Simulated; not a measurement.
# Co4B4, r2SCAN: a self-consistent calculation at fixed positions

Program: an electronic-structure code (development build), plane waves with its own PAW datasets. The cell is strained, with displaced atoms. It was generated, and needn't be a real material.

## Input

Lengths are in Å, energies in eV and positions fractional. Keys for the starting density, mixing and convergence are left out.

```yaml
crystal:
  lattice:
    - [4.083068, -0.009294, 0.079853]
    - [-0.012342, 5.222838, 0.126703]
    - [0.061427, 0.073392, 3.147594]
  atoms:
    - { symbol: Co, position: [0.119967, 0.169259, 0.26336] }
    - { symbol: Co, position: [0.859296, 0.81914, 0.741736] }
    - { symbol: Co, position: [0.633949, 0.314792, 0.741799] }
    - { symbol: Co, position: [0.37615, 0.696816, 0.260424] }
    - { symbol: B, position: [0.628751, 0.033696, 0.257415] }
    - { symbol: B, position: [0.376115, 0.955734, 0.72172] }
    - { symbol: B, position: [0.147391, 0.444199, 0.731646] }
    - { symbol: B, position: [0.853019, 0.533706, 0.218353] }
kpoints:
  mp_grid: { grid: [5, 4, 6], shift: [0.0, 0.0, 0.0] }
magnetization:
  spin_polarized: false
scf:
  occupations: { method: fermi_dirac }
  lower_state_search: "off"
hamiltonian:
  pseudopotentials: { kind: paw }
  xc: r2scan
basis:
  ecutwfc: 500
```

## Result

- Free energy: -21153.5642 eV per cell, -2644.1955 eV per atom (its zero depends on the PAW datasets)
- Energy extrapolated to zero smearing: -21153.5212 eV per cell
- Valence electrons: 80
- k-points at the start of the run: 62
- Spin: not polarised

Electrons near each atom are the smooth valence density's integral over a sphere (radii in Å: Co 1.39, B 1.15). The spheres may overlap, only waves up to 11 Å⁻¹ are summed, and the values aren't ionic charges.

| Atom | Electrons |
|---|---|
| Co 1 | 17.39 |
| Co 2 | 17.38 |
| Co 3 | 17.40 |
| Co 4 | 17.44 |
| B 5 | 3.22 |
| B 6 | 3.21 |
| B 7 | 2.99 |
| B 8 | 3.03 |

Long-wave Fourier components of the smooth valence density, as the integral over the cell of the density times exp(-iG·r), in electrons:

| h k l | d, Å | Re | Im |
|---|---|---|---|
| 0 1 0 | 5.218 | 2.86 | 0.75 |
| 1 0 0 | 4.081 | -0.64 | 1.95 |
| 1 -1 0 | 3.224 | 10.4 | 0.89 |
| 1 1 0 | 3.205 | 11.4 | -2.77 |
| 0 0 1 | 3.143 | -3.52 | 0.03 |
| 0 1 1 | 2.751 | 0.46 | -1.41 |
| 0 1 -1 | 2.637 | -1.64 | 1.76 |
| 0 2 0 | 2.609 | -27.3 | 0.67 |
| 1 0 1 | 2.539 | -30.2 | 0.10 |
| 1 0 -1 | 2.444 | 29.8 | 1.18 |
| 1 1 1 | 2.315 | -28.5 | -1.06 |
| 1 -1 1 | 2.252 | 23.6 | -0.12 |
| 1 -1 -1 | 2.249 | -25.0 | -0.80 |
| 1 -2 0 | 2.204 | 23.3 | 0.96 |

This state isn't known to be the ground state. Spin polarisation was switched off, and a magnetic state may lie much lower.
